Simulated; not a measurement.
# NbP, BLYP: a self-consistent calculation at fixed positions

Program: an electronic-structure code (development build), plane waves with its own PAW datasets. The cell is a known structure type with other elements put in, at an estimated volume. It was generated, and needn't be a real material.

## Input

Lengths are in Å, energies in eV and positions fractional. Keys for the starting density, mixing and convergence are left out.

```yaml
crystal:
  lattice:
    - [0.0, 2.74448509, 2.74448509]
    - [2.74448509, 0.0, 2.74448509]
    - [2.74448509, 2.74448509, 0.0]
  atoms:
    - { symbol: Nb, position: [0.0, 0.0, 0.0] }
    - { symbol: P, position: [0.25, 0.25, 0.25] }
kpoints:
  mp_grid: { grid: [6, 6, 6], shift: [0.0, 0.0, 0.0] }
magnetization:
  spin_polarized: false
scf:
  occupations: { method: methfessel_paxton, width: 0.1103 }
  lower_state_search: "off"
hamiltonian:
  pseudopotentials: { kind: paw }
  xc: blyp
basis:
  ecutwfc: 420
```

## Result

- Free energy: -5325.1353 eV per cell, -2662.5677 eV per atom (its zero depends on the PAW datasets)
- Energy extrapolated to zero smearing: -5325.1362 eV per cell
- Valence electrons: 18
- k-points at the start of the run: 16
- Spin: not polarised

Electrons near each atom are the smooth valence density's integral over a sphere (radii in Å: Nb 1.40, P 1.39). The spheres may overlap, only waves up to 11 Å⁻¹ are summed, and the values aren't ionic charges.

| Atom | Electrons |
|---|---|
| Nb 1 | 11.54 |
| P 2 | 5.16 |

Long-wave Fourier components of the smooth valence density, as its integral over the cell times exp(-iG·r), in electrons:

| h k l | d, Å | Re | Im |
|---|---|---|---|
| 0 1 0 | 3.169 | 7.17 | -2.08 |
| 1 0 0 | 3.169 | 7.17 | -2.08 |
| 0 0 1 | 3.169 | 7.17 | -2.08 |
| 1 1 1 | 3.169 | 7.17 | 2.08 |
| 0 1 1 | 2.744 | 4.61 | 0.00 |
| 1 0 1 | 2.744 | 4.61 | 0.00 |
| 1 1 0 | 2.744 | 4.61 | 0.00 |
| 0 1 -1 | 1.941 | 3.81 | 0.00 |
| 1 0 -1 | 1.941 | 3.81 | 0.00 |
| 1 1 2 | 1.941 | 3.81 | 0.00 |
| 1 2 1 | 1.941 | 3.81 | 0.00 |
| 1 -1 0 | 1.941 | 3.81 | 0.00 |
| 2 1 1 | 1.941 | 3.81 | 0.00 |
| 0 2 1 | 1.655 | 2.40 | -0.13 |

This state isn't known to be the ground state.
